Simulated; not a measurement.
# VK3O8C, PBE +U: a self-consistent calculation at fixed positions

Program: an electronic-structure code (development build), plane waves with its own PAW datasets. The cell is strained, with displaced atoms. It was generated, and needn't be a real material.

## Input

Lengths are in Å, energies in eV and positions fractional. Keys for the starting density, mixing and convergence are left out.

```yaml
crystal:
  lattice:
    - [4.68999829, 4.76342619, 0.06424906]
    - [4.61601312, -4.69180454, -0.07580481]
    - [3.15095369, -0.04664742, -4.84950259]
  atoms:
    - { symbol: V, position: [0.412422, 0.41856828, 0.79705793] }
    - { symbol: K, position: [0.00732391, 0.00769462, 0.71373886] }
    - { symbol: K, position: [0.77870701, 0.33738963, 0.15034575] }
    - { symbol: K, position: [0.33373458, 0.77169273, 0.15708039] }
    - { symbol: O, position: [0.30821217, 0.30874524, 0.14177142] }
    - { symbol: O, position: [0.66268138, 0.66423577, 0.72958215] }
    - { symbol: O, position: [0.6588884, 0.6568174, 0.33709848] }
    - { symbol: O, position: [0.92751186, 0.9268355, 0.29726727] }
    - { symbol: O, position: [0.44079832, 0.16357537, 0.70543006] }
    - { symbol: O, position: [0.16878355, 0.44387185, 0.69868555] }
    - { symbol: O, position: [0.64983124, 0.22742523, 0.72915253] }
    - { symbol: O, position: [0.23270867, 0.64887924, 0.73746206] }
    - { symbol: C, position: [0.75820752, 0.75427025, 0.44247163] }
kpoints:
  mp_grid: { grid: [3, 3, 4], shift: [0.5, 0.0, 0.5] }
magnetization:
  spin_polarized: true
scf:
  occupations: { method: gaussian, width: 0.0312 }
hamiltonian:
  pseudopotentials: { kind: paw }
  xc: pbe
  hubbard:
    projectors: all-electron-ortho-atomic
    sites: [{ species: V, l: d, u_eff: 6.38 }]
basis:
  ecutwfc: 420
```

## Result

- Free energy: -12310.7511 eV per cell, -946.9809 eV per atom (its zero depends on the PAW datasets)
- Energy extrapolated to zero smearing: -12310.7511 eV per cell
- Valence electrons: 92
- k-points at the start of the run: 18
- Spin: collinear, with every site's spin moment under 0.01 μB

Electrons near each atom are the smooth valence density's integral over a sphere (radii in Å: V 1.40, K 1.40, O 0.95, C 1.06). The spheres may overlap, only waves up to 11 Å⁻¹ are summed, and the values aren't ionic charges.

| Atom | Electrons |
|---|---|
| V 1 | 13.57 |
| K 2 | 7.81 |
| K 3 | 7.83 |
| K 4 | 7.83 |
| O 5 | 5.66 |
| O 6 | 5.80 |
| O 7 | 5.84 |
| O 8 | 5.83 |
| O 9 | 5.61 |
| O 10 | 5.61 |
| O 11 | 5.58 |
| O 12 | 5.60 |
| C 13 | 5.22 |

Eigenvalues of the Hubbard occupation matrices (spin up; spin down):

- V 1 3d: 0.25 0.27 0.33 0.35 0.37; 0.25 0.27 0.33 0.35 0.37

Long-wave Fourier components of the smooth valence density, as its integral over the cell times exp(-iG·r), in electrons:

| h k l | d, Å | Re | Im |
|---|---|---|---|
| 1 0 0 | 6.101 | -12.5 | -3.21 |
| 0 1 0 | 5.929 | -12.9 | -2.51 |
| 0 1 1 | 4.948 | 6.29 | -16.3 |
| 1 0 1 | 4.889 | 6.70 | -16.9 |
| 0 0 1 | 4.844 | 0.60 | 16.4 |
| 1 -1 0 | 4.726 | 18.0 | 0.64 |
| 1 1 1 | 4.446 | -12.9 | 1.92 |
| 1 1 0 | 3.897 | 12.1 | 11.5 |
| 1 -1 -1 | 3.433 | -6.49 | -4.13 |
| 1 -1 1 | 3.334 | -7.21 | 4.19 |
| 2 0 1 | 3.248 | 7.33 | 21.0 |
| 0 2 1 | 3.228 | 7.96 | 21.4 |
| 1 0 -1 | 3.209 | -14.0 | 0.39 |
| 0 1 -1 | 3.142 | -13.9 | 0.07 |

This state isn't known to be the ground state.
